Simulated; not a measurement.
# Cd4Te6I2, revPBE: a self-consistent calculation at fixed positions

Program: an electronic-structure code (development build), plane waves with its own PAW datasets. The cell is a known structure type with other elements put in, at an estimated volume. It was generated, and needn't be a real material.

## Input

Lengths are in Å, energies in eV and positions fractional. Keys for the starting density, mixing and convergence are left out.

```yaml
crystal:
  lattice:
    - [4.572272, 5.199902, 0.0]
    - [4.572272, -5.199902, 0.0]
    - [1.593032, 0.0, -8.471407]
  atoms:
    - { symbol: Cd, position: [0.3895, 0.1007, 0.71] }
    - { symbol: Cd, position: [0.8993, 0.6105, 0.79] }
    - { symbol: Cd, position: [0.6105, 0.8993, 0.29] }
    - { symbol: Cd, position: [0.1007, 0.3895, 0.21] }
    - { symbol: Te, position: [0.1715, 0.0771, 0.0307] }
    - { symbol: Te, position: [0.9229, 0.8285, 0.4693] }
    - { symbol: Te, position: [0.8285, 0.9229, 0.9693] }
    - { symbol: Te, position: [0.0771, 0.1715, 0.5307] }
    - { symbol: Te, position: [0.7905, 0.2095, 0.75] }
    - { symbol: Te, position: [0.2095, 0.7905, 0.25] }
    - { symbol: I, position: [0.3736, 0.6264, 0.75] }
    - { symbol: I, position: [0.6264, 0.3736, 0.25] }
kpoints:
  mp_grid: { grid: [3, 3, 2], shift: [0.5, 0.5, 0.0] }
magnetization:
  spin_polarized: false
scf:
  occupations: { method: cold, width: 0.0149 }
  lower_state_search: "off"
hamiltonian:
  pseudopotentials: { kind: paw }
  xc: revpbe
basis:
  ecutwfc: 420
```

## Result

- Free energy: -89993.9796 eV per cell, -7499.4983 eV per atom (its zero depends on the PAW datasets)
- Energy extrapolated to zero smearing: -89993.9792 eV per cell
- Valence electrons: 210
- k-points at the start of the run: 8
- Spin: not polarised

Electrons near each atom are the smooth valence density's integral over a sphere (radii in Å: Cd 1.40, Te 1.40, I 1.40). The spheres may overlap, only waves up to 11 Å⁻¹ are summed, and the values aren't ionic charges.

| Atom | Electrons |
|---|---|
| Cd 1 | 18.67 |
| Cd 2 | 18.67 |
| Cd 3 | 18.67 |
| Cd 4 | 18.67 |
| Te 5 | 14.22 |
| Te 6 | 14.22 |
| Te 7 | 14.22 |
| Te 8 | 14.22 |
| Te 9 | 14.25 |
| Te 10 | 14.25 |
| I 11 | 15.05 |
| I 12 | 15.05 |

Long-wave Fourier components of the smooth valence density, as its integral over the cell times exp(-iG·r), in electrons:

| h k l | d, Å | Re | Im |
|---|---|---|---|
| 0 1 0 | 6.800 | 25.4 | 0.00 |
| 1 0 0 | 6.800 | 25.4 | 0.00 |
| 0 1 1 | 5.707 | 2.83 | 0.00 |
| 1 0 1 | 5.707 | -2.83 | 0.00 |
| 1 -1 0 | 5.200 | 3.35 | 0.00 |
| 0 1 -1 | 4.974 | -8.41 | 0.00 |
| 1 0 -1 | 4.974 | 8.41 | 0.00 |
| 1 1 0 | 4.494 | -14.2 | 0.00 |
| 1 -1 1 | 4.432 | 18.1 | 0.00 |
| 1 -1 -1 | 4.432 | -18.1 | 0.00 |
| 0 0 2 | 4.236 | -61.8 | 0.00 |
| 0 1 2 | 3.845 | 8.93 | 0.00 |
| 1 0 2 | 3.845 | 8.93 | 0.00 |
| 1 1 2 | 3.413 | -9.18 | 0.00 |

This state isn't known to be the ground state.
